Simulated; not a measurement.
# Tm2Cl2Au4H4, PBE: a self-consistent calculation at fixed positions

Program: an electronic-structure code (development build), plane waves with its own PAW datasets. The cell is a known structure type with other elements put in, then strained and with its atoms displaced. It was generated, and needn't be a real material.

## Input

Lengths are in Å, energies in eV and positions fractional. Keys for the starting density, mixing and convergence are left out.

```yaml
crystal:
  lattice:
    - [6.656446, -0.035224, -0.035387]
    - [-0.020535, 3.815687, 0.014685]
    - [-2.114312, 0.03664, 6.978968]
  atoms:
    - { symbol: Tm, position: [0.289366, 0.250938, 0.119987] }
    - { symbol: Tm, position: [0.70539, 0.74077, 0.885967] }
    - { symbol: Cl, position: [0.261352, 0.74968, 0.437923] }
    - { symbol: Cl, position: [0.762338, 0.258739, 0.568825] }
    - { symbol: Au, position: [0.11006, 0.741237, 0.909483] }
    - { symbol: Au, position: [0.907555, 0.276031, 0.09141] }
    - { symbol: H, position: [0.128973, 0.716236, 0.756245] }
    - { symbol: H, position: [0.862771, 0.217123, 0.240475] }
    - { symbol: Au, position: [0.530594, 0.723476, 0.153837] }
    - { symbol: Au, position: [0.466575, 0.237389, 0.84347] }
    - { symbol: H, position: [0.663984, 0.75256, 0.305976] }
    - { symbol: H, position: [0.341524, 0.253443, 0.702338] }
kpoints:
  mp_grid: { grid: [3, 5, 3], shift: [0.5, 0.5, 0.0] }
magnetization:
  spin_polarized: false
scf:
  occupations: { method: fermi_dirac }
  lower_state_search: "off"
hamiltonian:
  pseudopotentials: { kind: paw }
  xc: pbe
basis:
  ecutwfc: 420
```

## Result

- Free energy: -80624.7598 eV per cell, -6718.7300 eV per atom (its zero depends on the PAW datasets)
- Energy extrapolated to zero smearing: -80624.4568 eV per cell
- Valence electrons: 140
- k-points at the start of the run: 23
- Spin: not polarised

Electrons near each atom are the smooth valence density's integral over a sphere (radii in Å: Tm 1.40, Cl 1.28, Au 1.40, H 0.66). The spheres may overlap, only waves up to 11 Å⁻¹ are summed, and the values aren't ionic charges.

| Atom | Electrons |
|---|---|
| Tm 1 | 21.80 |
| Tm 2 | 21.73 |
| Cl 3 | 6.16 |
| Cl 4 | 6.15 |
| Au 5 | 18.68 |
| Au 6 | 18.65 |
| H 7 | 1.41 |
| H 8 | 1.22 |
| Au 9 | 18.74 |
| Au 10 | 18.77 |
| H 11 | 1.29 |
| H 12 | 1.60 |

Long-wave Fourier components of the smooth valence density, as its integral over the cell times exp(-iG·r), in electrons:

| h k l | d, Å | Re | Im |
|---|---|---|---|
| 0 0 1 | 6.968 | 67.5 | -0.25 |
| 1 0 0 | 6.360 | -16.4 | -1.91 |
| 1 0 -1 | 5.590 | 8.72 | -0.25 |
| 1 0 1 | 4.130 | -14.4 | -1.47 |
| 0 1 0 | 3.815 | -5.65 | -0.02 |
| 1 0 -2 | 3.525 | 25.2 | 2.21 |
| 0 0 2 | 3.484 | 8.04 | -0.58 |
| 0 1 1 | 3.357 | -15.5 | 2.88 |
| 0 1 -1 | 3.336 | 8.34 | -1.79 |
| 1 -1 0 | 3.284 | 13.6 | -0.40 |
| 2 0 -1 | 3.282 | -10.9 | -1.73 |
| 1 1 0 | 3.260 | -15.4 | -3.76 |
| 2 0 0 | 3.180 | -6.74 | -0.16 |
| 1 -1 -1 | 3.171 | -6.31 | 2.21 |

This state isn't known to be the ground state.
